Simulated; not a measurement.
# Pr2I4, HSE06: a self-consistent calculation at fixed positions

Program: an electronic-structure code (development build), plane waves with its own PAW datasets. The cell is a known structure type with other elements put in, at an estimated volume. It was generated, and needn't be a real material.

## Input

Lengths are in Å, energies in eV and positions fractional. Keys for the starting density, mixing and convergence are left out.

```yaml
crystal:
  lattice:
    - [0.0, 4.95147092, 4.95147092]
    - [4.95147092, 0.0, 4.95147092]
    - [4.95147092, 4.95147092, 0.0]
  atoms:
    - { symbol: Pr, position: [0.0, 0.0, 0.0], spin: 2.0 }
    - { symbol: Pr, position: [0.25, 0.25, 0.25], spin: 2.0 }
    - { symbol: I, position: [0.625, 0.625, 0.625], spin: 0.0 }
    - { symbol: I, position: [0.125, 0.625, 0.625], spin: 0.0 }
    - { symbol: I, position: [0.625, 0.625, 0.125], spin: 0.0 }
    - { symbol: I, position: [0.625, 0.125, 0.625], spin: 0.0 }
kpoints:
  mp_grid: { grid: [2, 2, 2], shift: [0, 0, 0] }
magnetization:
  spin_polarized: true
scf:
  occupations: { method: fermi_dirac }
hamiltonian:
  pseudopotentials: { kind: paw }
  xc: hse06
basis:
  ecutwfc: 420
```

## Result

The hybrid ran on the mesh above. Its free energy and density were then corrected to a 3×3×3 mesh, by adding the change that a PBE run showed between the two meshes.

- Free energy: -43946.9479 eV per cell, -7324.4913 eV per atom (its zero depends on the PAW datasets)
- Valence electrons: 94
- Spin: collinear
- Total spin moment of the cell: about 6.0 μB

Electrons near each atom are the smooth valence density's integral over a sphere (radii in Å: Pr 1.40, I 1.40). The spheres may overlap, only waves up to 11 Å⁻¹ are summed, and the values aren't ionic charges. The spin moments are the program's own, from other spheres that don't overlap.

| Atom | Electrons | Spin moment, μB |
|---|---|---|
| Pr 1 | 10.41 | 3.07 |
| Pr 2 | 10.41 | 3.07 |
| I 3 | 15.09 | -0.18 |
| I 4 | 15.09 | -0.18 |
| I 5 | 15.09 | -0.18 |
| I 6 | 15.09 | -0.18 |

Long-wave Fourier components of the smooth valence density, as the integral over the cell of the density times exp(-iG·r), in electrons:

| h k l | d, Å | Re | Im |
|---|---|---|---|
| 0 1 0 | 5.718 | -10.9 | 10.9 |
| 1 0 0 | 5.718 | -10.9 | 10.9 |
| 1 1 1 | 5.718 | -10.9 | -10.9 |
| 0 0 1 | 5.718 | -10.9 | 10.9 |
| 1 -1 0 | 3.501 | 13.8 | 0.00 |
| 1 2 1 | 3.501 | 13.8 | 0.00 |
| 2 1 1 | 3.501 | 13.8 | 0.00 |
| 0 1 -1 | 3.501 | 13.8 | 0.00 |
| 1 0 -1 | 3.501 | 13.8 | 0.00 |
| 1 1 2 | 3.501 | 13.8 | 0.00 |
| 0 2 1 | 2.986 | 20.1 | 20.1 |
| 1 -1 1 | 2.986 | 20.1 | -20.1 |
| 1 -1 -1 | 2.986 | 20.1 | 20.1 |
| 2 0 1 | 2.986 | 20.1 | 20.1 |

This state isn't known to be the ground state. The atoms' spin moments are those before the correction to the finer mesh. A hybrid can settle in a wrong state on a partly filled d or f shell, so these values are doubtful.
